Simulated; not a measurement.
# O2La2S, r2SCAN: a self-consistent calculation at fixed positions

Program: an electronic-structure code (development build), plane waves with its own PAW datasets. The cell is strained, with displaced atoms. It was generated, and needn't be a real material.

## Input

Lengths are in Å, energies in eV and positions fractional. Keys for the starting density, mixing and convergence are left out.

```yaml
crystal:
  lattice:
    - [4.150121, -0.004377, 0.025985]
    - [-2.078851, 3.637213, 0.011968]
    - [0.044531, 0.049394, 7.176572]
  atoms:
    - { symbol: O, position: [0.698869, 0.344858, 0.619381] }
    - { symbol: O, position: [0.332971, 0.607858, 0.398286] }
    - { symbol: La, position: [0.643726, 0.347842, 0.27453] }
    - { symbol: La, position: [0.335241, 0.634821, 0.740579] }
    - { symbol: S, position: [0.050947, 0.96742, 0.986772] }
kpoints:
  mp_grid: { grid: [5, 5, 3], shift: [0.5, 0.0, 0.0] }
magnetization:
  spin_polarized: false
scf:
  occupations: { method: fermi_dirac, width: 0.0147 }
  lower_state_search: "off"
hamiltonian:
  pseudopotentials: { kind: paw }
  xc: r2scan
basis:
  ecutwfc: 500
```

## Result

- Free energy: -14583.4015 eV per cell, -2916.6803 eV per atom (its zero depends on the PAW datasets)
- Energy extrapolated to zero smearing: -14583.4015 eV per cell
- Valence electrons: 40
- k-points at the start of the run: 38
- Spin: not polarised

Electrons near each atom are the smooth valence density's integral over a sphere (radii in Å: O 0.95, La 1.40, S 1.32). The spheres may overlap, only waves up to 11 Å⁻¹ are summed, and the values aren't ionic charges.

| Atom | Electrons |
|---|---|
| O 1 | 5.63 |
| O 2 | 5.66 |
| La 3 | 8.16 |
| La 4 | 8.13 |
| S 5 | 5.42 |

Long-wave Fourier components of the smooth valence density, as the integral over the cell of the density times exp(-iG·r), in electrons:

| h k l | d, Å | Re | Im |
|---|---|---|---|
| 0 0 1 | 7.176 | -5.57 | 1.07 |
| 0 1 0 | 3.635 | -9.96 | -0.68 |
| 1 -1 0 | 3.607 | -3.98 | -0.83 |
| 1 0 0 | 3.600 | -6.75 | -1.08 |
| 0 0 2 | 3.588 | -4.82 | 1.32 |
| 0 1 1 | 3.261 | 6.06 | 1.75 |
| 1 0 1 | 3.241 | 8.40 | -0.20 |
| 1 -1 1 | 3.228 | 2.73 | -3.61 |
| 0 1 -1 | 3.225 | 11.1 | 1.26 |
| 1 -1 -1 | 3.218 | 8.56 | -0.71 |
| 1 0 -1 | 3.196 | 4.71 | -2.36 |
| 0 1 2 | 2.571 | -0.41 | 0.24 |
| 1 0 2 | 2.564 | 10.7 | -1.78 |
| 1 -1 2 | 2.549 | -2.73 | 1.85 |

This state isn't known to be the ground state.
